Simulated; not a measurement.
# Ca2Ti2Si2O10, a composed functional: a self-consistent calculation at fixed positions

Program: an electronic-structure code (development build), plane waves with its own PAW datasets. The cell matches entry 9001329 of the Crystallography Open Database, at 0.982 times its volume per atom.

## Input

Lengths are in Å, energies in eV and positions fractional. Keys for the starting density, mixing and convergence are left out.

```yaml
crystal:
  lattice:
    - [3.28331662, 4.36069371, 0.0]
    - [3.28331662, -4.36069371, 0.0]
    - [2.88323601, 0.0, -6.45160037]
  atoms:
    - { symbol: Ca, position: [0.1687, 0.8313, 0.25] }
    - { symbol: Ca, position: [0.8313, 0.1687, 0.75] }
    - { symbol: Ti, position: [0.5, 0.5, 0.0] }
    - { symbol: Ti, position: [0.5, 0.5, 0.5] }
    - { symbol: Si, position: [0.1835, 0.8165, 0.75] }
    - { symbol: Si, position: [0.8165, 0.1835, 0.25] }
    - { symbol: O, position: [0.5709, 0.4291, 0.75] }
    - { symbol: O, position: [0.4291, 0.5709, 0.25] }
    - { symbol: O, position: [0.2523, 0.1195, 0.5906] }
    - { symbol: O, position: [0.8805, 0.7477, 0.9094] }
    - { symbol: O, position: [0.7477, 0.8805, 0.4094] }
    - { symbol: O, position: [0.1195, 0.2523, 0.0906] }
    - { symbol: O, position: [0.3923, 0.8115, 0.8806] }
    - { symbol: O, position: [0.1885, 0.6077, 0.6194] }
    - { symbol: O, position: [0.6077, 0.1885, 0.1194] }
    - { symbol: O, position: [0.8115, 0.3923, 0.3806] }
kpoints:
  mp_grid: { grid: [4, 4, 3], shift: [0.0, 0.0, 0.5] }
magnetization:
  spin_polarized: false
scf:
  occupations: { method: gaussian, width: 0.2369 }
  lower_state_search: "off"
hamiltonian:
  pseudopotentials: { kind: paw }
  xc:
    exchange: { pbe: { weight: 1.0, kappa: 1.026, mu: 0.2429 } }
    correlation: pbe
basis:
  ecutwfc: 420
```

## Result

- Free energy: -15674.0251 eV per cell, -979.6266 eV per atom (its zero depends on the PAW datasets)
- Energy extrapolated to zero smearing: -15674.0251 eV per cell
- Valence electrons: 112
- k-points at the start of the run: 17
- Spin: not polarised

Electrons near each atom are the smooth valence density's integral over a sphere (radii in Å: Ca 1.40, Ti 1.40, Si 1.40, O 0.95). The spheres may overlap, only waves up to 11 Å⁻¹ are summed, and the values aren't ionic charges.

| Atom | Electrons |
|---|---|
| Ca 1 | 8.53 |
| Ca 2 | 8.53 |
| Ti 3 | 12.01 |
| Ti 4 | 12.01 |
| Si 5 | 7.15 |
| Si 6 | 7.15 |
| O 7 | 5.79 |
| O 8 | 5.79 |
| O 9 | 5.86 |
| O 10 | 5.86 |
| O 11 | 5.86 |
| O 12 | 5.86 |
| O 13 | 5.87 |
| O 14 | 5.87 |
| O 15 | 5.87 |
| O 16 | 5.87 |

Long-wave Fourier components of the smooth valence density, as its integral over the cell times exp(-iG·r), in electrons:

| h k l | d, Å | Re | Im |
|---|---|---|---|
| 0 1 0 | 4.941 | -16.1 | 0.00 |
| 1 0 0 | 4.941 | -16.1 | 0.00 |
| 0 1 1 | 4.773 | 2.85 | 0.00 |
| 1 0 1 | 4.773 | -2.85 | 0.00 |
| 1 -1 0 | 4.361 | 10.3 | 0.00 |
| 1 -1 1 | 3.613 | 0.33 | 0.00 |
| 1 -1 -1 | 3.613 | -0.33 | 0.00 |
| 0 1 -1 | 3.408 | 1.43 | 0.00 |
| 1 0 -1 | 3.408 | -1.43 | 0.00 |
| 0 1 2 | 3.247 | -28.1 | 0.00 |
| 1 0 2 | 3.247 | -28.1 | 0.00 |
| 0 0 2 | 3.226 | 0.50 | 0.00 |
| 1 1 0 | 2.998 | 29.1 | 0.00 |
| 1 1 2 | 2.851 | -7.03 | 0.00 |

This state isn't known to be the ground state.
